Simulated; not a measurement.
# CsI3Sn, LDA: a self-consistent calculation at fixed positions

Program: an electronic-structure code (development build), plane waves with its own PAW datasets. The cell is strained, with displaced atoms. It was generated, and needn't be a real material.

## Input

Lengths are in Å, energies in eV and positions fractional. Keys for the starting density, mixing and convergence are left out.

```yaml
crystal:
  lattice:
    - [6.289102, 0.014126, -0.031467]
    - [0.014126, 6.166381, 0.009393]
    - [-0.031467, 0.009393, 6.019752]
  atoms:
    - { symbol: Cs, position: [0.001395, 0.999626, 0.010537] }
    - { symbol: I, position: [0.989577, 0.503188, 0.501094] }
    - { symbol: I, position: [0.508595, 0.009558, 0.503231] }
    - { symbol: I, position: [0.493653, 0.495889, 0.991569] }
    - { symbol: Sn, position: [0.496139, 0.501889, 0.505188] }
kpoints:
  mp_grid: { grid: [3, 3, 3], shift: [0.0, 0.5, 0.5] }
magnetization:
  spin_polarized: false
scf:
  occupations: { method: gaussian, width: 0.0395 }
  lower_state_search: "off"
hamiltonian:
  pseudopotentials: { kind: paw }
  xc: lda
basis:
  ecutwfc: 420
```

## Result

- Free energy: -33456.3439 eV per cell, -6691.2688 eV per atom (its zero depends on the PAW datasets)
- Energy extrapolated to zero smearing: -33456.3439 eV per cell
- Valence electrons: 74
- k-points at the start of the run: 14
- Spin: not polarised

Electrons near each atom are the smooth valence density's integral over a sphere (radii in Å: Cs 1.40, I 1.40, Sn 1.40). The spheres may overlap, only waves up to 11 Å⁻¹ are summed, and the values aren't ionic charges.

| Atom | Electrons |
|---|---|
| Cs 1 | 6.65 |
| I 2 | 15.08 |
| I 3 | 15.10 |
| I 4 | 15.12 |
| Sn 5 | 12.06 |

Long-wave Fourier components of the smooth valence density, as its integral over the cell times exp(-iG·r), in electrons:

| h k l | d, Å | Re | Im |
|---|---|---|---|
| 1 0 0 | 6.289 | -20.2 | 0.84 |
| 0 1 0 | 6.166 | -20.1 | -0.82 |
| 0 0 1 | 6.019 | -20.0 | 1.13 |
| 1 1 0 | 4.413 | 2.45 | 1.86 |
| 1 -1 0 | 4.393 | 2.41 | -0.69 |
| 1 0 -1 | 4.371 | 2.36 | -0.33 |
| 1 0 1 | 4.326 | 2.35 | -3.39 |
| 0 1 1 | 4.314 | 2.36 | -1.11 |
| 0 1 -1 | 4.301 | 2.28 | 1.25 |
| 1 1 -1 | 3.567 | 29.5 | -0.51 |
| 1 -1 -1 | 3.564 | 29.5 | 0.51 |
| 1 1 1 | 3.551 | 29.2 | 0.16 |
| 1 -1 1 | 3.533 | 29.2 | 1.17 |
| 2 0 0 | 3.144 | 43.0 | 1.45 |

This state isn't known to be the ground state.
